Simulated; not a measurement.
# Si2Cu2O6, a composed functional: a self-consistent calculation at fixed positions

Program: an electronic-structure code (development build), plane waves with its own PAW datasets. The cell is a known structure type with other elements put in, at an estimated volume. It was generated, and needn't be a real material.

## Input

Lengths are in Å, energies in eV and positions fractional. Keys for the starting density, mixing and convergence are left out.

```yaml
crystal:
  lattice:
    - [2.30219872, 3.98752042, 0.0]
    - [-2.30219872, 3.98752042, 0.0]
    - [0.0, -2.65834662, 4.40117011]
  atoms:
    - { symbol: Si, position: [0.15768, 0.15768, 0.47304] }
    - { symbol: Si, position: [0.84232, 0.84232, 0.52696] }
    - { symbol: Cu, position: [0.3597, 0.3597, 0.0791] }
    - { symbol: Cu, position: [0.6403, 0.6403, 0.9209] }
    - { symbol: O, position: [0.56217, 0.95547, 0.72231] }
    - { symbol: O, position: [0.20467, 0.56217, 0.72231] }
    - { symbol: O, position: [0.95547, 0.20467, 0.72231] }
    - { symbol: O, position: [0.43783, 0.04453, 0.27769] }
    - { symbol: O, position: [0.79533, 0.43783, 0.27769] }
    - { symbol: O, position: [0.04453, 0.79533, 0.27769] }
kpoints:
  mp_grid: { grid: [5, 5, 4], shift: [0.5, 0.5, 0.5] }
magnetization:
  spin_polarized: false
scf:
  occupations: { method: gaussian, width: 0.1231 }
  lower_state_search: "off"
hamiltonian:
  pseudopotentials: { kind: paw }
  xc:
    exchange: { pbe: { weight: 1.0, kappa: 0.712, mu: 0.2326 } }
    correlation: pbe
basis:
  ecutwfc: 420
```

## Result

- Free energy: -17940.9760 eV per cell, -1794.0976 eV per atom (its zero depends on the PAW datasets)
- Energy extrapolated to zero smearing: -17940.9350 eV per cell
- Valence electrons: 82
- k-points at the start of the run: 50
- Spin: not polarised

Electrons near each atom are the smooth valence density's integral over a sphere (radii in Å: Si 1.40, Cu 1.40, O 0.95). The spheres may overlap, only waves up to 11 Å⁻¹ are summed, and the values aren't ionic charges.

| Atom | Electrons |
|---|---|
| Si 1 | 7.14 |
| Si 2 | 7.14 |
| Cu 3 | 19.22 |
| Cu 4 | 19.22 |
| O 5 | 5.95 |
| O 6 | 5.95 |
| O 7 | 5.95 |
| O 8 | 5.95 |
| O 9 | 5.95 |
| O 10 | 5.95 |

Long-wave Fourier components of the smooth valence density, as its integral over the cell times exp(-iG·r), in electrons:

| h k l | d, Å | Re | Im |
|---|---|---|---|
| 0 0 1 | 4.401 | 19.4 | 0.00 |
| 1 0 0 | 3.817 | -15.1 | 0.00 |
| 0 1 0 | 3.817 | -15.1 | 0.00 |
| 1 1 -1 | 3.817 | -15.1 | 0.00 |
| 0 1 -1 | 3.413 | -10.2 | 0.00 |
| 1 0 -1 | 3.413 | -10.2 | 0.00 |
| 1 1 0 | 3.413 | -10.2 | 0.00 |
| 0 1 1 | 2.543 | -23.5 | 0.00 |
| 1 0 1 | 2.543 | -23.5 | 0.00 |
| 1 1 -2 | 2.543 | -23.5 | 0.00 |
| 1 -1 0 | 2.302 | 15.6 | 0.00 |
| 2 1 -1 | 2.302 | 15.6 | 0.00 |
| 1 2 -1 | 2.302 | 15.6 | 0.00 |
| 0 1 -2 | 2.202 | 6.10 | 0.00 |

This state isn't known to be the ground state.
